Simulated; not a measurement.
# BeNi, a composed functional: a self-consistent calculation at fixed positions

Program: an electronic-structure code (development build), plane waves with its own PAW datasets. The cell is a crystal's, with a point defect. It was generated, and needn't be a real material.

## Input

Lengths are in Å, energies in eV and positions fractional. Keys for the starting density, mixing and convergence are left out.

```yaml
crystal:
  lattice:
    - [2.642202, -0.003093, -0.006319]
    - [-0.003093, 2.604684, 0.016789]
    - [-0.006319, 0.016789, 2.629053]
  atoms:
    - { symbol: Be, position: [0.90771, 0.054835, 0.961368] }
    - { symbol: Ni, position: [0.497828, 0.460216, 0.500214] }
kpoints:
  mp_grid: { grid: [5, 5, 5], shift: [0, 0, 0] }
magnetization:
  spin_polarized: false
scf:
  occupations: { method: fermi_dirac, width: 0.1473 }
hamiltonian:
  pseudopotentials: { kind: paw }
  xc: { preset: r2scan0, exx: 0.095 }
basis:
  ecutwfc: 500
```

## Result

The hybrid ran on the mesh above. Its free energy and density were then corrected to a 7×7×7 mesh, by adding the change that an r2SCAN run showed between the two meshes.

- Free energy: -5937.9276 eV per cell, -2968.9638 eV per atom (its zero depends on the PAW datasets)
- Valence electrons: 20
- k-points at the start of the run: 63
- Spin: not polarised

Electrons near each atom are the smooth valence density's integral over a sphere (radii in Å: Be 1.31, Ni 1.38). The spheres may overlap, only waves up to 11 Å⁻¹ are summed, and the values aren't ionic charges.

| Atom | Electrons |
|---|---|
| Be 1 | 2.69 |
| Ni 2 | 18.24 |

Long-wave Fourier components of the smooth valence density, as its integral over the cell times exp(-iG·r), in electrons:

| h k l | d, Å | Re | Im |
|---|---|---|---|
| 1 0 0 | 2.642 | -12.4 | 0.10 |
| 0 0 1 | 2.629 | -12.3 | 0.14 |
| 0 1 0 | 2.604 | -11.9 | -3.32 |
| 1 0 -1 | 1.868 | 9.84 | 0.15 |
| 0 1 1 | 1.862 | 9.52 | 2.41 |
| 1 0 1 | 1.859 | 9.77 | 0.12 |
| 1 -1 0 | 1.857 | 9.49 | -2.30 |
| 1 1 0 | 1.853 | 9.45 | 2.55 |
| 0 1 -1 | 1.839 | 9.37 | 2.42 |
| 1 -1 -1 | 1.526 | -7.85 | 1.82 |
| 1 1 1 | 1.518 | -7.75 | -2.09 |
| 1 1 -1 | 1.510 | -7.69 | -2.07 |
| 1 -1 1 | 1.508 | -7.72 | 1.77 |
| 2 0 0 | 1.321 | 6.55 | 0.13 |

This state isn't known to be the ground state.
